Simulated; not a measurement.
# Br8C4, r2SCAN: a self-consistent calculation at fixed positions

Program: an electronic-structure code (development build), plane waves with its own PAW datasets. The cell is disordered. It was generated, and needn't be a real material.

## Input

Lengths are in Å, energies in eV and positions fractional. Keys for the starting density, mixing and convergence are left out.

```yaml
crystal:
  lattice:
    - [7.46125, 0.69531, -0.469357]
    - [0.02636, 7.543236, 0.999074]
    - [1.239398, -0.72758, 6.595092]
  atoms:
    - { symbol: Br, position: [0.263779, 0.118071, 0.216872] }
    - { symbol: Br, position: [0.886124, 0.20832, 0.983559] }
    - { symbol: Br, position: [0.655684, 0.857534, 0.114266] }
    - { symbol: Br, position: [0.818226, 0.061512, 0.494878] }
    - { symbol: Br, position: [0.041998, 0.594258, 0.091527] }
    - { symbol: Br, position: [0.346651, 0.7207, 0.471859] }
    - { symbol: Br, position: [0.489606, 0.464389, 0.02135] }
    - { symbol: Br, position: [0.02794, 0.4339, 0.565521] }
    - { symbol: C, position: [0.663787, 0.439729, 0.408287] }
    - { symbol: C, position: [0.179007, 0.063788, 0.664805] }
    - { symbol: C, position: [0.323539, 0.824982, 0.907373] }
    - { symbol: C, position: [0.49292, 0.115745, 0.80832] }
kpoints:
  mp_grid: { grid: [3, 3, 3], shift: [0.5, 0.0, 0.5] }
magnetization:
  spin_polarized: false
scf:
  occupations: { method: fermi_dirac }
  lower_state_search: "off"
hamiltonian:
  pseudopotentials: { kind: paw }
  xc: r2scan
basis:
  ecutwfc: 500
```

## Result

- Free energy: -23318.5863 eV per cell, -1943.2155 eV per atom (its zero depends on the PAW datasets)
- Energy extrapolated to zero smearing: -23318.3182 eV per cell
- Valence electrons: 72
- k-points at the start of the run: 14
- Spin: not polarised

Electrons near each atom are the smooth valence density's integral over a sphere (radii in Å: Br 1.40, C 1.06). The spheres may overlap, only waves up to 11 Å⁻¹ are summed, and the values aren't ionic charges.

| Atom | Electrons |
|---|---|
| Br 1 | 5.79 |
| Br 2 | 5.77 |
| Br 3 | 5.74 |
| Br 4 | 5.78 |
| Br 5 | 5.77 |
| Br 6 | 5.78 |
| Br 7 | 5.77 |
| Br 8 | 5.76 |
| C 9 | 2.71 |
| C 10 | 2.76 |
| C 11 | 2.75 |
| C 12 | 2.76 |

Long-wave Fourier components of the smooth valence density, as its integral over the cell times exp(-iG·r), in electrons:

| h k l | d, Å | Re | Im |
|---|---|---|---|
| 0 1 0 | 7.580 | 2.08 | -3.82 |
| 1 0 0 | 7.434 | 0.19 | -3.03 |
| 0 0 1 | 6.707 | 4.67 | -5.60 |
| 1 1 0 | 5.549 | 2.41 | -6.02 |
| 1 0 1 | 5.277 | -3.00 | 2.81 |
| 1 -1 0 | 5.095 | -7.52 | 7.31 |
| 0 1 1 | 5.054 | 2.90 | 2.94 |
| 0 1 -1 | 4.992 | -4.14 | -1.69 |
| 1 0 -1 | 4.728 | -6.27 | -0.31 |
| 1 1 1 | 4.481 | -2.35 | 5.58 |
| 1 -1 1 | 4.195 | 1.93 | -7.53 |
| 1 1 -1 | 4.096 | -3.84 | -0.20 |
| 1 -1 -1 | 3.932 | 2.27 | 1.81 |
| 0 2 0 | 3.790 | 5.32 | -5.91 |

This state isn't known to be the ground state.
